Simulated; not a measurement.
# CeNi2Pb5, PBE: a self-consistent calculation at fixed positions

Program: an electronic-structure code (development build), plane waves with its own PAW datasets. The cell is a known structure type with other elements put in, then strained and with its atoms displaced. It was generated, and needn't be a real material.

## Input

Lengths are in Å, energies in eV and positions fractional. Keys for the starting density, mixing and convergence are left out.

```yaml
crystal:
  lattice:
    - [-0.010515, -0.023711, 4.792616]
    - [4.172898, -5.756969, 2.41551]
    - [4.254625, 5.809124, -2.433982]
  atoms:
    - { symbol: Ce, position: [0.980315, 0.011928, 0.007452] }
    - { symbol: Ni, position: [0.773175, 0.720841, 0.275081] }
    - { symbol: Ni, position: [0.234587, 0.263984, 0.732237] }
    - { symbol: Pb, position: [0.339413, 0.843939, 0.529022] }
    - { symbol: Pb, position: [0.660877, 0.152259, 0.488169] }
    - { symbol: Pb, position: [0.646742, 0.53628, 0.84128] }
    - { symbol: Pb, position: [0.342796, 0.489748, 0.166175] }
    - { symbol: Pb, position: [0.984116, 0.483999, 0.483308] }
kpoints:
  mp_grid: { grid: [4, 3, 3], shift: [0.5, 0.0, 0.5] }
magnetization:
  spin_polarized: false
scf:
  occupations: { method: fermi_dirac }
  lower_state_search: "off"
hamiltonian:
  pseudopotentials: { kind: paw }
  xc: pbe
basis:
  ecutwfc: 420
```

## Result

- Free energy: -77785.5661 eV per cell, -9723.1958 eV per atom (its zero depends on the PAW datasets)
- Energy extrapolated to zero smearing: -77785.2856 eV per cell
- Valence electrons: 118
- k-points at the start of the run: 18
- Spin: not polarised

Electrons near each atom are the smooth valence density's integral over a sphere (radii in Å: Ce 1.40, Ni 1.38, Pb 1.40). The spheres may overlap, only waves up to 11 Å⁻¹ are summed, and the values aren't ionic charges.

| Atom | Electrons |
|---|---|
| Ce 1 | 9.15 |
| Ni 2 | 17.39 |
| Ni 3 | 17.31 |
| Pb 4 | 12.01 |
| Pb 5 | 12.00 |
| Pb 6 | 11.99 |
| Pb 7 | 12.01 |
| Pb 8 | 12.08 |

Long-wave Fourier components of the smooth valence density, as its integral over the cell times exp(-iG·r), in electrons:

| h k l | d, Å | Re | Im |
|---|---|---|---|
| 0 0 1 | 6.846 | -18.5 | -0.61 |
| 0 1 0 | 6.766 | -17.3 | -0.04 |
| 0 1 -1 | 5.771 | -31.2 | -2.73 |
| 1 1 -1 | 4.441 | 0.94 | 1.48 |
| 1 0 0 | 4.411 | -1.51 | 1.44 |
| 0 1 1 | 4.213 | 21.7 | 3.81 |
| 1 0 -1 | 4.174 | -18.1 | 2.14 |
| 1 1 0 | 4.158 | -17.1 | -2.67 |
| 0 1 -2 | 3.516 | 24.3 | 2.47 |
| 0 2 -1 | 3.483 | 20.9 | -0.04 |
| 0 0 2 | 3.423 | -5.48 | 1.11 |
| 1 1 -2 | 3.406 | 18.0 | 4.05 |
| 0 2 0 | 3.383 | -4.21 | -4.57 |
| 1 2 -1 | 3.377 | 18.7 | -1.36 |

This state isn't known to be the ground state.
